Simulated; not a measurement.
# N2Li8H2, r2SCAN: a self-consistent calculation at fixed positions

Program: an electronic-structure code (development build), plane waves with its own PAW datasets. The cell matches entry 8100739 of the Crystallography Open Database, at 0.979 times its volume per atom.

## Input

Lengths are in Å, energies in eV and positions fractional. Keys for the starting density, mixing and convergence are left out.

```yaml
crystal:
  lattice:
    - [0.0, 4.842793, 0.0]
    - [4.842793, 0.0, 0.0]
    - [2.421396, 2.421396, -4.904314]
  atoms:
    - { symbol: "N", position: [0.875, 0.625, 0.75] }
    - { symbol: "N", position: [0.125, 0.375, 0.25] }
    - { symbol: Li, position: [0.8263, 0.9759, 0.4362] }
    - { symbol: Li, position: [0.4759, 0.7375, 0.9362] }
    - { symbol: Li, position: [0.2375, 0.5879, 0.4362] }
    - { symbol: Li, position: [0.0879, 0.3263, 0.9362] }
    - { symbol: Li, position: [0.1737, 0.0241, 0.5638] }
    - { symbol: Li, position: [0.5241, 0.2625, 0.0638] }
    - { symbol: Li, position: [0.7625, 0.4121, 0.5638] }
    - { symbol: Li, position: [0.9121, 0.6737, 0.0638] }
    - { symbol: H, position: [0.375, 0.125, 0.75] }
    - { symbol: H, position: [0.625, 0.875, 0.25] }
kpoints:
  mp_grid: { grid: [4, 4, 4], shift: [0.0, 0.0, 0.5] }
magnetization:
  spin_polarized: false
scf:
  occupations: { method: fermi_dirac }
  lower_state_search: "off"
hamiltonian:
  pseudopotentials: { kind: paw }
  xc: r2scan
basis:
  ecutwfc: 500
```

## Result

- Free energy: -2448.0682 eV per cell, -204.0057 eV per atom (its zero depends on the PAW datasets)
- Energy extrapolated to zero smearing: -2448.0682 eV per cell
- Valence electrons: 36
- k-points at the start of the run: 12
- Spin: not polarised

Electrons near each atom are the smooth valence density's integral over a sphere (radii in Å: N 1.02, Li 1.40, H 0.66). The spheres may overlap, only waves up to 11 Å⁻¹ are summed, and the values aren't ionic charges.

| Atom | Electrons |
|---|---|
| N 1 | 4.83 |
| N 2 | 4.83 |
| Li 3 | 3.27 |
| Li 4 | 3.27 |
| Li 5 | 3.27 |
| Li 6 | 3.27 |
| Li 7 | 3.27 |
| Li 8 | 3.27 |
| Li 9 | 3.27 |
| Li 10 | 3.27 |
| H 11 | 0.66 |
| H 12 | 0.66 |

Long-wave Fourier components of the smooth valence density, as the integral over the cell of the density times exp(-iG·r), in electrons:

| h k l | d, Å | Re | Im |
|---|---|---|---|
| 0 1 0 | 4.342 | -7.01 | 0.00 |
| 0 1 1 | 4.342 | -7.01 | 0.00 |
| 1 0 0 | 4.342 | 7.01 | 0.00 |
| 1 0 1 | 4.342 | -7.01 | 0.00 |
| 1 1 0 | 2.808 | -7.79 | 0.00 |
| 1 1 2 | 2.808 | 7.79 | 0.00 |
| 1 -1 1 | 2.808 | 7.79 | 0.00 |
| 1 -1 -1 | 2.808 | -7.79 | 0.00 |
| 0 1 2 | 2.710 | 0.52 | 0.00 |
| 0 1 -1 | 2.710 | 0.52 | 0.00 |
| 1 0 2 | 2.710 | -0.52 | 0.00 |
| 1 0 -1 | 2.710 | 0.52 | 0.00 |
| 0 0 2 | 2.452 | 2.37 | 0.00 |
| 0 2 1 | 2.421 | -3.88 | 0.00 |

This state isn't known to be the ground state.
